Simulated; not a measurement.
# Si4Nd2, PBE +U: a self-consistent calculation at fixed positions

Program: an electronic-structure code (development build), plane waves with its own PAW datasets. The cell is strained, with displaced atoms. It was generated, and needn't be a real material.

## Input

Lengths are in Å, energies in eV and positions fractional. Keys for the starting density, mixing and convergence are left out.

```yaml
crystal:
  lattice:
    - [0.029906, 4.048991, 0.041313]
    - [3.976609, 0.029906, 0.061419]
    - [1.901964, 1.971313, -6.53956]
  atoms:
    - { symbol: Si, position: [0.419402, 0.426643, 0.193771], spin: 0.0 }
    - { symbol: Si, position: [0.166378, 0.661079, 0.646231], spin: 0.0 }
    - { symbol: Si, position: [0.386058, 0.903312, 0.303573], spin: 0.0 }
    - { symbol: Si, position: [0.574715, 0.581337, 0.829867], spin: 0.0 }
    - { symbol: Nd, position: [0.953782, 0.987892, 0.027584], spin: 3.0 }
    - { symbol: Nd, position: [0.745711, 0.298892, 0.497203], spin: -3.0 }
kpoints:
  mp_grid: { grid: [5, 5, 3], shift: [0.0, 0.0, 0.5] }
magnetization:
  spin_polarized: true
scf:
  occupations: { method: fermi_dirac, width: 0.0565 }
hamiltonian:
  pseudopotentials: { kind: paw }
  xc: pbe
  hubbard:
    projectors: all-electron-ortho-atomic
    sites: [{ species: Nd, l: f, u_eff: 5.4 }]
basis:
  ecutwfc: 420
```

## Result

- Free energy: -17204.9819 eV per cell, -2867.4970 eV per atom (its zero depends on the PAW datasets)
- Energy extrapolated to zero smearing: -17204.9690 eV per cell
- Valence electrons: 44
- k-points at the start of the run: 38
- Spin: collinear
- Total spin moment of the cell: about 0.0 μB

Electrons near each atom are the smooth valence density's integral over a sphere (radii in Å: Si 1.40, Nd 1.40). The spheres may overlap, only waves up to 11 Å⁻¹ are summed, and the values aren't ionic charges. The spin moments are the program's own, from other spheres that don't overlap.

| Atom | Electrons | Spin moment, μB |
|---|---|---|
| Si 1 | 4.14 | 0.00 |
| Si 2 | 3.73 | 0.01 |
| Si 3 | 4.26 | 0.00 |
| Si 4 | 3.66 | 0.00 |
| Nd 5 | 11.74 | 2.94 |
| Nd 6 | 11.76 | -2.97 |

Long-wave Fourier components of the smooth valence density, as its integral over the cell times exp(-iG·r), in electrons:

| h k l | d, Å | Re | Im |
|---|---|---|---|
| 0 0 1 | 6.588 | -0.53 | -2.91 |
| 1 0 0 | 3.892 | 4.11 | 8.14 |
| 1 0 1 | 3.848 | 5.89 | -3.82 |
| 0 1 0 | 3.838 | 3.19 | -4.80 |
| 0 1 1 | 3.774 | 7.78 | 4.07 |
| 0 0 2 | 3.294 | 10.8 | -2.47 |
| 1 0 -1 | 3.007 | 5.88 | -4.02 |
| 0 1 -1 | 2.993 | 8.75 | 8.36 |
| 1 0 2 | 2.947 | 6.52 | 5.68 |
| 0 1 2 | 2.903 | 4.71 | -7.31 |
| 1 1 1 | 2.857 | 0.23 | 3.03 |
| 1 -1 0 | 2.816 | 0.17 | -0.71 |
| 1 1 0 | 2.656 | 11.3 | 0.39 |
| 1 -1 1 | 2.596 | 11.2 | 2.09 |

This state isn't known to be the ground state. An open f shell has many self-consistent states, and a run often ends in a higher one.
